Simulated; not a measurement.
# SrPt3Os2, r2SCAN: a self-consistent calculation at fixed positions

Program: an electronic-structure code (development build), plane waves with its own PAW datasets. The cell is a known structure type with other elements put in, then strained and with its atoms displaced. It was generated, and needn't be a real material.

## Input

Lengths are in Å, energies in eV and positions fractional. Keys for the starting density, mixing and convergence are left out.

```yaml
crystal:
  lattice:
    - [5.710738, 0.014394, -0.001317]
    - [-2.842903, 4.876078, -0.015485]
    - [-0.000906, -0.012818, 3.900882]
  atoms:
    - { symbol: Sr, position: [0.985607, 0.988183, 0.00029] }
    - { symbol: Pt, position: [0.457244, 0.985211, 0.481803] }
    - { symbol: Pt, position: [0.413932, 0.440818, 0.537513] }
    - { symbol: Pt, position: [0.017144, 0.556245, 0.521413] }
    - { symbol: Os, position: [0.627699, 0.325155, 0.988253] }
    - { symbol: Os, position: [0.305648, 0.662442, 0.954547] }
kpoints:
  mp_grid: { grid: [4, 4, 5], shift: [0.5, 0.5, 0.5] }
magnetization:
  spin_polarized: false
scf:
  occupations: { method: fermi_dirac }
  lower_state_search: "off"
hamiltonian:
  pseudopotentials: { kind: paw }
  xc: r2scan
basis:
  ecutwfc: 500
```

## Result

- Free energy: -63957.0894 eV per cell, -10659.5149 eV per atom (its zero depends on the PAW datasets)
- Energy extrapolated to zero smearing: -63956.9663 eV per cell
- Valence electrons: 96
- k-points at the start of the run: 40
- Spin: not polarised

Electrons near each atom are the smooth valence density's integral over a sphere (radii in Å: Sr 1.40, Pt 1.40, Os 1.40). The spheres may overlap, only waves up to 11 Å⁻¹ are summed, and the values aren't ionic charges.

| Atom | Electrons |
|---|---|
| Sr 1 | 8.12 |
| Pt 2 | 17.46 |
| Pt 3 | 17.48 |
| Pt 4 | 17.55 |
| Os 5 | 15.00 |
| Os 6 | 15.50 |

Long-wave Fourier components of the smooth valence density, as its integral over the cell times exp(-iG·r), in electrons:

| h k l | d, Å | Re | Im |
|---|---|---|---|
| 1 0 0 | 4.941 | -18.4 | -15.3 |
| 1 -1 0 | 4.919 | -19.3 | -5.72 |
| 0 1 0 | 4.883 | -18.3 | 1.12 |
| 0 0 1 | 3.901 | -10.8 | 7.39 |
| 1 0 -1 | 3.067 | 1.00 | 9.31 |
| 1 -1 1 | 3.061 | 5.31 | 1.54 |
| 0 1 -1 | 3.058 | 6.27 | 5.56 |
| 1 0 1 | 3.056 | 7.27 | 7.43 |
| 1 -1 -1 | 3.052 | 8.72 | 0.57 |
| 0 1 1 | 3.038 | 4.08 | -7.94 |
| 2 -1 0 | 2.855 | 11.4 | 3.06 |
| 1 1 0 | 2.834 | 8.09 | 13.9 |
| 1 -2 0 | 2.822 | 9.20 | 9.00 |
| 2 0 0 | 2.470 | 17.9 | 8.30 |

This state isn't known to be the ground state.
